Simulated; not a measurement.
# Cu2Si2Gd, PBE: a self-consistent calculation at fixed positions

Program: an electronic-structure code (development build), plane waves with its own PAW datasets. The cell is strained, with displaced atoms. It was generated, and needn't be a real material.

## Input

Lengths are in Å, energies in eV and positions fractional. Keys for the starting density, mixing and convergence are left out.

```yaml
crystal:
  lattice:
    - [-0.003489, 3.799865, -0.019478]
    - [3.738969, -0.003489, -0.03544]
    - [1.91289, 1.923003, -4.928379]
  atoms:
    - { symbol: Cu, position: [0.755116, 0.283309, 0.521293] }
    - { symbol: Cu, position: [0.210799, 0.760305, 0.476094] }
    - { symbol: Si, position: [0.344397, 0.344731, 0.228632] }
    - { symbol: Si, position: [0.629048, 0.635704, 0.721728] }
    - { symbol: Gd, position: [0.025522, 0.024664, 0.98883] }
kpoints:
  mp_grid: { grid: [5, 5, 4], shift: [0.5, 0.0, 0.0] }
magnetization:
  spin_polarized: true
scf:
  occupations: { method: methfessel_paxton, width: 0.0141 }
hamiltonian:
  pseudopotentials: { kind: paw }
  xc: pbe
basis:
  ecutwfc: 420
```

## Result

- Free energy: -23854.9319 eV per cell, -4770.9864 eV per atom (its zero depends on the PAW datasets)
- Energy extrapolated to zero smearing: -23854.9319 eV per cell
- Valence electrons: 64
- k-points at the start of the run: 51
- Spin: collinear
- Total spin moment of the cell: about 7.0 μB

Electrons near each atom are the smooth valence density's integral over a sphere (radii in Å: Cu 1.40, Si 1.40, Gd 1.40). The spheres may overlap, only waves up to 11 Å⁻¹ are summed, and the values aren't ionic charges. The spin moments are the program's own, from other spheres that don't overlap.

| Atom | Electrons | Spin moment, μB |
|---|---|---|
| Cu 1 | 19.48 | 0.00 |
| Cu 2 | 19.47 | 0.00 |
| Si 3 | 4.03 | -0.01 |
| Si 4 | 4.44 | -0.01 |
| Gd 5 | 15.99 | 6.89 |

Long-wave Fourier components of the smooth valence density, as its integral over the cell times exp(-iG·r), in electrons:

| h k l | d, Å | Re | Im |
|---|---|---|---|
| 0 0 1 | 4.900 | -19.6 | 0.72 |
| 1 0 1 | 3.555 | 0.78 | -2.72 |
| 1 0 0 | 3.531 | 14.0 | -1.63 |
| 0 1 1 | 3.515 | 15.9 | -2.43 |
| 0 1 0 | 3.471 | 7.44 | -1.64 |
| 1 -1 0 | 2.667 | -15.8 | -6.70 |
| 1 1 1 | 2.662 | -15.4 | -1.20 |
| 1 0 2 | 2.490 | 20.1 | 1.44 |
| 0 1 2 | 2.483 | 0.10 | 1.28 |
| 1 0 -1 | 2.465 | 9.25 | -2.02 |
| 0 0 2 | 2.450 | 32.4 | 1.23 |
| 0 1 -1 | 2.437 | 7.20 | -1.67 |
| 1 1 2 | 2.360 | 30.5 | -1.63 |
| 1 -1 -1 | 2.349 | 32.7 | 5.37 |

This state isn't known to be the ground state.
